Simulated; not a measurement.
# PdTb, a composed functional: a self-consistent calculation at fixed positions

Program: an electronic-structure code (development build), plane waves with its own PAW datasets. The cell is a known structure type with other elements put in, at an estimated volume. It was generated, and needn't be a real material.

## Input

Lengths are in Å, energies in eV and positions fractional. Keys for the starting density, mixing and convergence are left out.

```yaml
crystal:
  lattice:
    - [3.452491, 0.0, 0.0]
    - [0.0, 3.452491, 0.0]
    - [0.0, 0.0, 3.452491]
  atoms:
    - { symbol: Pd, position: [0.0, 0.0, 0.0] }
    - { symbol: Tb, position: [0.5, 0.5, 0.5] }
kpoints:
  mp_grid: { grid: [3, 3, 3], shift: [0, 0, 0] }
magnetization:
  spin_polarized: false
scf:
  occupations: { method: gaussian, width: 0.0105 }
hamiltonian:
  pseudopotentials: { kind: paw }
  xc: { exchange: pbe, correlation: pbe, exx: { coeff: 0.296 } }
basis:
  ecutwfc: 420
```

## Result

The hybrid ran on the mesh above. Its free energy and density were then corrected to a 5×5×5 mesh, by adding the change that a PBE run showed between the two meshes.

- Free energy: -16913.0752 eV per cell, -8456.5376 eV per atom (its zero depends on the PAW datasets)
- Valence electrons: 37
- Spin: not polarised

Electrons near each atom are the smooth valence density's integral over a sphere (radii in Å: Pd 1.40, Tb 1.40). The spheres may overlap, only waves up to 11 Å⁻¹ are summed, and the values aren't ionic charges.

| Atom | Electrons |
|---|---|
| Pd 1 | 17.42 |
| Tb 2 | 16.76 |

Long-wave Fourier components of the smooth valence density, as the integral over the cell of the density times exp(-iG·r), in electrons:

| h k l | d, Å | Re | Im |
|---|---|---|---|
| 0 0 1 | 3.453 | 0.29 | 0.00 |
| 0 1 0 | 3.453 | 0.33 | 0.00 |
| 1 0 0 | 3.453 | 0.32 | 0.00 |
| 0 1 1 | 2.441 | 19.1 | 0.00 |
| 0 1 -1 | 2.441 | 19.1 | 0.00 |
| 1 0 1 | 2.441 | 19.1 | 0.00 |
| 1 0 -1 | 2.441 | 19.1 | 0.00 |
| 1 1 0 | 2.441 | 19.2 | 0.00 |
| 1 -1 0 | 2.441 | 19.1 | 0.00 |
| 1 1 1 | 1.993 | -0.33 | 0.00 |
| 1 1 -1 | 1.993 | -0.32 | 0.00 |
| 1 -1 1 | 1.993 | -0.33 | 0.00 |
| 1 -1 -1 | 1.993 | -0.35 | 0.00 |
| 0 0 2 | 1.726 | 11.7 | 0.00 |

A later search on this cell and these settings reached a lower state, so the state above isn't the ground state. Spin polarisation was switched off, and a magnetic state may lie much lower.
